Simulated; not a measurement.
# Na3Si4N8, r2SCAN: a self-consistent calculation at fixed positions

Program: an electronic-structure code (development build), plane waves with its own PAW datasets. The cell is a crystal's, with a point defect. It was generated, and needn't be a real material.

## Input

Lengths are in Å, energies in eV and positions fractional. Keys for the starting density, mixing and convergence are left out.

```yaml
crystal:
  lattice:
    - [5.197134, -0.030091, -0.011096]
    - [2.629064, -5.241958, 0.014383]
    - [0.015018, 0.026614, -6.991521]
  atoms:
    - { symbol: Na, position: [0.330321, 0.34882, 0.906737] }
    - { symbol: Na, position: [0.653202, 0.646713, 0.056943] }
    - { symbol: Na, position: [0.829123, 0.327147, 0.57547] }
    - { symbol: Si, position: [0.042357, 0.911974, 0.852316] }
    - { symbol: Si, position: [0.432919, 0.109026, 0.360637] }
    - { symbol: Si, position: [0.934618, 0.114652, 0.148286] }
    - { symbol: Si, position: [0.555531, 0.914272, 0.633916] }
    - { symbol: "N", position: [0.376608, 0.21413, 0.569303] }
    - { symbol: "N", position: [0.096702, 0.797772, 0.089231] }
    - { symbol: "N", position: [0.636936, 0.787159, 0.424911] }
    - { symbol: "N", position: [0.89412, 0.197411, 0.919367] }
    - { symbol: "N", position: [0.310973, 0.811868, 0.754651] }
    - { symbol: "N", position: [0.125334, 0.214727, 0.246747] }
    - { symbol: "N", position: [0.656679, 0.210512, 0.239568] }
    - { symbol: "N", position: [0.834573, 0.813069, 0.764371] }
kpoints:
  mp_grid: { grid: [4, 4, 3], shift: [0.5, 0.0, 0.5] }
magnetization:
  spin_polarized: false
scf:
  occupations: { method: fermi_dirac, width: 0.0136 }
  lower_state_search: "off"
hamiltonian:
  pseudopotentials: { kind: paw }
  xc: r2scan
basis:
  ecutwfc: 500
```

## Result

- Free energy: -10097.8542 eV per cell, -673.1903 eV per atom (its zero depends on the PAW datasets)
- Energy extrapolated to zero smearing: -10097.8518 eV per cell
- Valence electrons: 83
- k-points at the start of the run: 24
- Spin: not polarised

Electrons near each atom are the smooth valence density's integral over a sphere (radii in Å: Na 1.40, Si 1.40, N 1.02). The spheres may overlap, only waves up to 11 Å⁻¹ are summed, and the values aren't ionic charges.

| Atom | Electrons |
|---|---|
| Na 1 | 8.27 |
| Na 2 | 8.27 |
| Na 3 | 8.27 |
| Si 4 | 8.23 |
| Si 5 | 6.75 |
| Si 6 | 8.07 |
| Si 7 | 6.92 |
| N 8 | 5.32 |
| N 9 | 4.97 |
| N 10 | 5.09 |
| N 11 | 5.28 |
| N 12 | 5.25 |
| N 13 | 5.28 |
| N 14 | 5.29 |
| N 15 | 5.29 |

Long-wave Fourier components of the smooth valence density, as its integral over the cell times exp(-iG·r), in electrons:

| h k l | d, Å | Re | Im |
|---|---|---|---|
| 0 0 1 | 6.991 | 7.46 | 4.98 |
| 0 1 0 | 5.226 | 5.27 | -8.12 |
| 1 1 0 | 4.675 | -0.78 | -5.89 |
| 1 0 0 | 4.632 | -1.93 | 7.10 |
| 0 1 -1 | 4.202 | -0.68 | 7.28 |
| 0 1 1 | 4.171 | -7.44 | 5.54 |
| 1 1 1 | 3.887 | 4.48 | 5.37 |
| 1 1 -1 | 3.885 | 11.9 | 3.40 |
| 1 0 1 | 3.874 | 8.63 | -3.85 |
| 1 0 -1 | 3.849 | 1.38 | -5.43 |
| 0 0 2 | 3.496 | 3.86 | -3.55 |
| 0 1 -2 | 2.916 | -11.6 | -3.49 |
| 1 2 0 | 2.910 | 5.60 | 0.19 |
| 0 1 2 | 2.895 | -6.60 | 0.21 |

This state isn't known to be the ground state.
